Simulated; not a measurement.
# NbC2, HSE06: a self-consistent calculation at fixed positions

Program: an electronic-structure code (development build), plane waves with its own PAW datasets. The cell is a known structure type with other elements put in, at an estimated volume. It was generated, and needn't be a real material.

## Input

Lengths are in Å, energies in eV and positions fractional. Keys for the starting density, mixing and convergence are left out.

```yaml
crystal:
  lattice:
    - [1.58326245, 2.74228619, 0.0]
    - [-1.58326245, 2.74228619, 0.0]
    - [0.0, 0.0, 3.22810807]
  atoms:
    - { symbol: Nb, position: [0.0, 0.0, 0.0] }
    - { symbol: C, position: [0.33333, 0.33333, 0.5] }
    - { symbol: C, position: [0.66667, 0.66666, 0.5] }
kpoints:
  mp_grid: { grid: [4, 4, 4], shift: [0, 0, 0] }
magnetization:
  spin_polarized: false
scf:
  occupations: { method: gaussian, width: 0.0304 }
hamiltonian:
  pseudopotentials: { kind: paw }
  xc: hse06
basis:
  ecutwfc: 420
```

## Result

The hybrid ran on the mesh above. Its free energy and density were then corrected to a 7×7×6 mesh, by adding the change that a PBE run showed between the two meshes.

- Free energy: -5051.9253 eV per cell, -1683.9751 eV per atom (its zero depends on the PAW datasets)
- Valence electrons: 21
- k-points at the start of the run: 12
- Spin: not polarised

Electrons near each atom are the smooth valence density's integral over a sphere (radii in Å: Nb 1.40, C 1.06). The spheres may overlap, only waves up to 11 Å⁻¹ are summed, and the values aren't ionic charges.

| Atom | Electrons |
|---|---|
| Nb 1 | 11.53 |
| C 2 | 3.86 |
| C 3 | 3.86 |

Long-wave Fourier components of the smooth valence density, as its integral over the cell times exp(-iG·r), in electrons:

| h k l | d, Å | Re | Im |
|---|---|---|---|
| 0 0 1 | 3.228 | 2.42 | 0.00 |
| 0 1 0 | 2.742 | 3.99 | 0.00 |
| 1 0 0 | 2.742 | 3.99 | 0.00 |
| 1 1 0 | 2.742 | 3.99 | 0.00 |
| 0 1 1 | 2.090 | 5.23 | 0.00 |
| 0 1 -1 | 2.090 | 5.23 | 0.00 |
| 1 0 1 | 2.090 | 5.23 | 0.00 |
| 1 0 -1 | 2.090 | 5.23 | 0.00 |
| 1 1 1 | 2.090 | 5.23 | 0.00 |
| 1 1 -1 | 2.090 | 5.23 | 0.00 |
| 0 0 2 | 1.614 | 3.20 | 0.00 |
| 1 2 0 | 1.583 | 3.27 | 0.00 |
| 1 -1 0 | 1.583 | 3.27 | 0.00 |
| 2 1 0 | 1.583 | 3.27 | 0.00 |

This state isn't known to be the ground state.
